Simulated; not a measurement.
# Tl4Zn8, r2SCAN: a self-consistent calculation at fixed positions

Program: an electronic-structure code (development build), plane waves with its own PAW datasets. The cell is a known structure type with other elements put in, at an estimated volume. It was generated, and needn't be a real material.

## Input

Lengths are in Å, energies in eV and positions fractional. Keys for the starting density, mixing and convergence are left out.

```yaml
crystal:
  lattice:
    - [0.0, 5.541132, 0.0]
    - [6.694614, -2.770566, 0.0]
    - [1.846308, 0.0, -5.737497]
  atoms:
    - { symbol: Tl, position: [0.5, 0.5, 0.0] }
    - { symbol: Tl, position: [0.0, 0.5, 0.5] }
    - { symbol: Tl, position: [0.268, 0.0, 0.75] }
    - { symbol: Tl, position: [0.732, 0.0, 0.25] }
    - { symbol: Zn, position: [0.2417, 0.3574, 0.348] }
    - { symbol: Zn, position: [0.8843, 0.6426, 0.152] }
    - { symbol: Zn, position: [0.7583, 0.6426, 0.652] }
    - { symbol: Zn, position: [0.1157, 0.3574, 0.848] }
    - { symbol: Zn, position: [0.5093, 0.1866, 0.027] }
    - { symbol: Zn, position: [0.3227, 0.8134, 0.473] }
    - { symbol: Zn, position: [0.4907, 0.8134, 0.973] }
    - { symbol: Zn, position: [0.6773, 0.1866, 0.527] }
kpoints:
  mp_grid: { grid: [4, 3, 3], shift: [0.5, 0.0, 0.5] }
magnetization:
  spin_polarized: false
scf:
  occupations: { method: fermi_dirac }
  lower_state_search: "off"
hamiltonian:
  pseudopotentials: { kind: paw }
  xc: r2scan
basis:
  ecutwfc: 500
```

## Result

- Free energy: -72424.3849 eV per cell, -6035.3654 eV per atom (its zero depends on the PAW datasets)
- Energy extrapolated to zero smearing: -72424.3308 eV per cell
- Valence electrons: 148
- k-points at the start of the run: 18
- Spin: not polarised

Electrons near each atom are the smooth valence density's integral over a sphere (radii in Å: Tl 1.40, Zn 1.40). The spheres may overlap, only waves up to 11 Å⁻¹ are summed, and the values aren't ionic charges.

| Atom | Electrons |
|---|---|
| Tl 1 | 12.32 |
| Tl 2 | 12.32 |
| Tl 3 | 11.76 |
| Tl 4 | 11.76 |
| Zn 5 | 11.64 |
| Zn 6 | 11.64 |
| Zn 7 | 11.64 |
| Zn 8 | 11.64 |
| Zn 9 | 11.83 |
| Zn 10 | 11.83 |
| Zn 11 | 11.83 |
| Zn 12 | 11.83 |

Long-wave Fourier components of the smooth valence density, as its integral over the cell times exp(-iG·r), in electrons:

| h k l | d, Å | Re | Im |
|---|---|---|---|
| 0 1 0 | 6.373 | -10.3 | 0.00 |
| 1 0 0 | 5.082 | -15.6 | 0.00 |
| 1 -1 0 | 5.082 | -15.6 | 0.00 |
| 1 0 1 | 4.058 | -11.0 | 0.00 |
| 1 -1 -1 | 4.058 | 11.0 | 0.00 |
| 1 0 -1 | 3.593 | -27.9 | 0.00 |
| 1 -1 1 | 3.593 | 27.9 | 0.00 |
| 1 1 0 | 3.372 | -28.1 | 0.00 |
| 1 -2 0 | 3.372 | -28.1 | 0.00 |
| 1 1 1 | 3.275 | 22.6 | 0.00 |
| 1 -2 -1 | 3.275 | -22.6 | 0.00 |
| 0 2 0 | 3.186 | -2.46 | 0.00 |
| 0 1 2 | 2.980 | 6.25 | 0.00 |
| 0 0 2 | 2.869 | 20.1 | 0.00 |

This state isn't known to be the ground state.
